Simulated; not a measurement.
# NCH3, BLYP: a self-consistent calculation at fixed positions

Program: an electronic-structure code (development build), plane waves with its own PAW datasets. The system is an isolated atom, molecule or cluster in a periodic box.

## Input

Lengths are in Å, energies in eV and positions fractional. Keys for the starting density, mixing and convergence are left out.

```yaml
crystal:
  lattice:
    - [10.231778, 0.0, 0.0]
    - [0.0, 9.622928, 0.0]
    - [0.0, 0.0, 10.166012]
  atoms:
    - { symbol: "N", position: [0.404607717, 0.520561777, 0.52992142] }
    - { symbol: C, position: [0.516319697, 0.483426006, 0.488640973] }
    - { symbol: H, position: [0.392661503, 0.582494491, 0.604798295] }
    - { symbol: H, position: [0.519082689, 0.417505509, 0.395201705] }
    - { symbol: H, position: [0.607338497, 0.501466882, 0.531710392] }
kpoints:
  mp_grid: { grid: [1, 1, 1], shift: [0.0, 0.0, 0.0] }
magnetization:
  spin_polarized: false
scf:
  occupations: { method: fixed }
  lower_state_search: "off"
hamiltonian:
  pseudopotentials: { kind: paw }
  xc: blyp
basis:
  ecutwfc: 420
```

## Result

- Free energy: -684.4785 eV per cell, -136.8957 eV per atom (its zero depends on the PAW datasets)
- Valence electrons: 12
- k-points at the start of the run: 1
- Spin: not polarised

Electrons near each atom are the smooth valence density's integral over a sphere (radii in Å: N 1.02, C 1.06, H 0.66). The spheres may overlap, only waves up to 11 Å⁻¹ are summed, and the values aren't ionic charges.

| Atom | Electrons |
|---|---|
| N 1 | 5.42 |
| C 2 | 4.75 |
| H 3 | 1.04 |
| H 4 | 0.82 |
| H 5 | 0.94 |

Long-wave Fourier components of the smooth valence density, as its integral over the cell times exp(-iG·r), in electrons:

| h k l | d, Å | Re | Im |
|---|---|---|---|
| 1 0 0 | 10.232 | -10.2 | -2.37 |
| 0 0 1 | 10.166 | -11.0 | 0.75 |
| 0 1 0 | 9.623 | -11.2 | 0.19 |
| 1 0 1 | 7.212 | 10.1 | 1.72 |
| 1 0 -1 | 7.212 | 8.58 | 2.62 |
| 1 1 0 | 7.010 | 10.1 | 2.19 |
| 1 -1 0 | 7.010 | 8.78 | 2.21 |
| 0 1 1 | 6.989 | 9.68 | -0.92 |
| 0 1 -1 | 6.989 | 10.9 | 0.54 |
| 1 1 1 | 5.771 | -9.43 | -1.39 |
| 1 1 -1 | 5.771 | -9.12 | -2.59 |
| 1 -1 1 | 5.771 | -9.34 | -1.75 |
| 1 -1 -1 | 5.771 | -6.93 | -2.36 |
| 2 0 0 | 5.116 | 5.86 | 3.25 |

This state isn't known to be the ground state.
